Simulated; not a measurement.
# Ti2Mn4S6, PBE: a self-consistent calculation at fixed positions

Program: an electronic-structure code (development build), plane waves with its own PAW datasets. The cell is a known structure type with other elements put in, at an estimated volume. It was generated, and needn't be a real material.

## Input

Lengths are in Å, energies in eV and positions fractional. Keys for the starting density, mixing and convergence are left out.

```yaml
crystal:
  lattice:
    - [4.326472, 5.122414, 0.0]
    - [4.326472, -5.122414, 0.0]
    - [0.0, 0.0, -5.155756]
  atoms:
    - { symbol: Ti, position: [0.6609, 0.3391, 0.75] }
    - { symbol: Ti, position: [0.3391, 0.6609, 0.25] }
    - { symbol: Mn, position: [0.8518, 0.8518, 0.0] }
    - { symbol: Mn, position: [0.1482, 0.1482, 0.5] }
    - { symbol: Mn, position: [0.1482, 0.1482, 0.0] }
    - { symbol: Mn, position: [0.8518, 0.8518, 0.5] }
    - { symbol: S, position: [0.1212, 0.8788, 0.75] }
    - { symbol: S, position: [0.8788, 0.1212, 0.25] }
    - { symbol: S, position: [0.6018, 0.8364, 0.75] }
    - { symbol: S, position: [0.3982, 0.1636, 0.25] }
    - { symbol: S, position: [0.8364, 0.6018, 0.25] }
    - { symbol: S, position: [0.1636, 0.3982, 0.75] }
kpoints:
  mp_grid: { grid: [3, 3, 4], shift: [0.5, 0.5, 0.0] }
magnetization:
  spin_polarized: false
scf:
  occupations: { method: fermi_dirac }
  lower_state_search: "off"
hamiltonian:
  pseudopotentials: { kind: paw }
  xc: pbe
basis:
  ecutwfc: 420
```

## Result

- Free energy: -26007.7895 eV per cell, -2167.3158 eV per atom (its zero depends on the PAW datasets)
- Energy extrapolated to zero smearing: -26007.4367 eV per cell
- Valence electrons: 120
- k-points at the start of the run: 12
- Spin: not polarised

Electrons near each atom are the smooth valence density's integral over a sphere (radii in Å: Ti 1.40, Mn 1.40, S 1.32). The spheres may overlap, only waves up to 11 Å⁻¹ are summed, and the values aren't ionic charges.

| Atom | Electrons |
|---|---|
| Ti 1 | 10.24 |
| Ti 2 | 10.24 |
| Mn 3 | 15.52 |
| Mn 4 | 15.52 |
| Mn 5 | 15.52 |
| Mn 6 | 15.52 |
| S 7 | 5.74 |
| S 8 | 5.74 |
| S 9 | 5.54 |
| S 10 | 5.54 |
| S 11 | 5.54 |
| S 12 | 5.54 |

Long-wave Fourier components of the smooth valence density, as its integral over the cell times exp(-iG·r), in electrons:

| h k l | d, Å | Re | Im |
|---|---|---|---|
| 0 1 0 | 6.611 | 26.2 | 0.00 |
| 1 0 0 | 6.611 | 26.2 | 0.00 |
| 1 -1 0 | 5.122 | 46.0 | 0.00 |
| 1 1 0 | 4.327 | -3.31 | 0.00 |
| 0 1 1 | 4.066 | 7.41 | 0.00 |
| 0 1 -1 | 4.066 | -7.41 | 0.00 |
| 1 0 1 | 4.066 | -7.41 | 0.00 |
| 1 0 -1 | 4.066 | 7.41 | 0.00 |
| 1 -1 1 | 3.634 | 7.99 | 0.00 |
| 1 -1 -1 | 3.634 | -7.99 | 0.00 |
| 0 2 0 | 3.305 | -20.1 | 0.00 |
| 2 0 0 | 3.305 | -20.1 | 0.00 |
| 1 -2 0 | 3.176 | 38.3 | 0.00 |
| 2 -1 0 | 3.176 | 38.3 | 0.00 |

This state isn't known to be the ground state.
